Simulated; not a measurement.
# RbSbO6, PBE: a self-consistent calculation at fixed positions

Program: an electronic-structure code (development build), plane waves with its own PAW datasets. The cell is a known structure type with other elements put in, then strained and with its atoms displaced. It was generated, and needn't be a real material.

## Input

Lengths are in Å, energies in eV and positions fractional. Keys for the starting density, mixing and convergence are left out.

```yaml
crystal:
  lattice:
    - [3.821364, 2.151708, 2.657943]
    - [-3.835292, 2.181336, 2.653383]
    - [0.018694, -4.369975, 2.686264]
  atoms:
    - { symbol: Rb, position: [0.477492, 0.504086, 0.492654] }
    - { symbol: Sb, position: [0.994836, 0.993616, 0.007171] }
    - { symbol: O, position: [0.217021, 0.28998, 0.933655] }
    - { symbol: O, position: [0.909348, 0.181955, 0.310508] }
    - { symbol: O, position: [0.279061, 0.93475, 0.189428] }
    - { symbol: O, position: [0.793932, 0.722788, 0.07387] }
    - { symbol: O, position: [0.07588, 0.799986, 0.703905] }
    - { symbol: O, position: [0.691398, 0.078878, 0.7875] }
kpoints:
  mp_grid: { grid: [4, 4, 4], shift: [0.5, 0.0, 0.5] }
magnetization:
  spin_polarized: false
scf:
  occupations: { method: fermi_dirac }
  lower_state_search: "off"
hamiltonian:
  pseudopotentials: { kind: paw }
  xc: pbe
basis:
  ecutwfc: 420
```

## Result

- Free energy: -13137.8786 eV per cell, -1642.2348 eV per atom (its zero depends on the PAW datasets)
- Energy extrapolated to zero smearing: -13137.6955 eV per cell
- Valence electrons: 60
- k-points at the start of the run: 32
- Spin: not polarised

Electrons near each atom are the smooth valence density's integral over a sphere (radii in Å: Rb 1.40, Sb 1.40, O 0.95). The spheres may overlap, only waves up to 11 Å⁻¹ are summed, and the values aren't ionic charges.

| Atom | Electrons |
|---|---|
| Rb 1 | 7.45 |
| Sb 2 | 15.68 |
| O 3 | 5.44 |
| O 4 | 5.46 |
| O 5 | 5.59 |
| O 6 | 5.62 |
| O 7 | 5.46 |
| O 8 | 5.38 |

Long-wave Fourier components of the smooth valence density, as its integral over the cell times exp(-iG·r), in electrons:

| h k l | d, Å | Re | Im |
|---|---|---|---|
| 0 1 0 | 5.090 | 16.6 | 0.58 |
| 0 0 1 | 5.084 | 14.7 | -0.71 |
| 1 0 0 | 5.074 | 14.3 | -0.46 |
| 1 -1 0 | 3.828 | 16.5 | -0.05 |
| 0 1 -1 | 3.800 | 15.6 | 1.59 |
| 1 0 -1 | 3.775 | 14.3 | 0.82 |
| 1 0 1 | 3.433 | 12.8 | -1.07 |
| 0 1 1 | 3.423 | 13.7 | 0.02 |
| 1 1 0 | 3.397 | 13.9 | 2.73 |
| 1 -1 1 | 3.068 | 11.1 | -3.64 |
| 1 -1 -1 | 3.048 | 10.2 | 0.06 |
| 1 1 -1 | 3.015 | 8.16 | 1.35 |
| 1 1 1 | 2.666 | -16.4 | -0.90 |
| 0 2 0 | 2.545 | 3.01 | -0.01 |

This state isn't known to be the ground state.
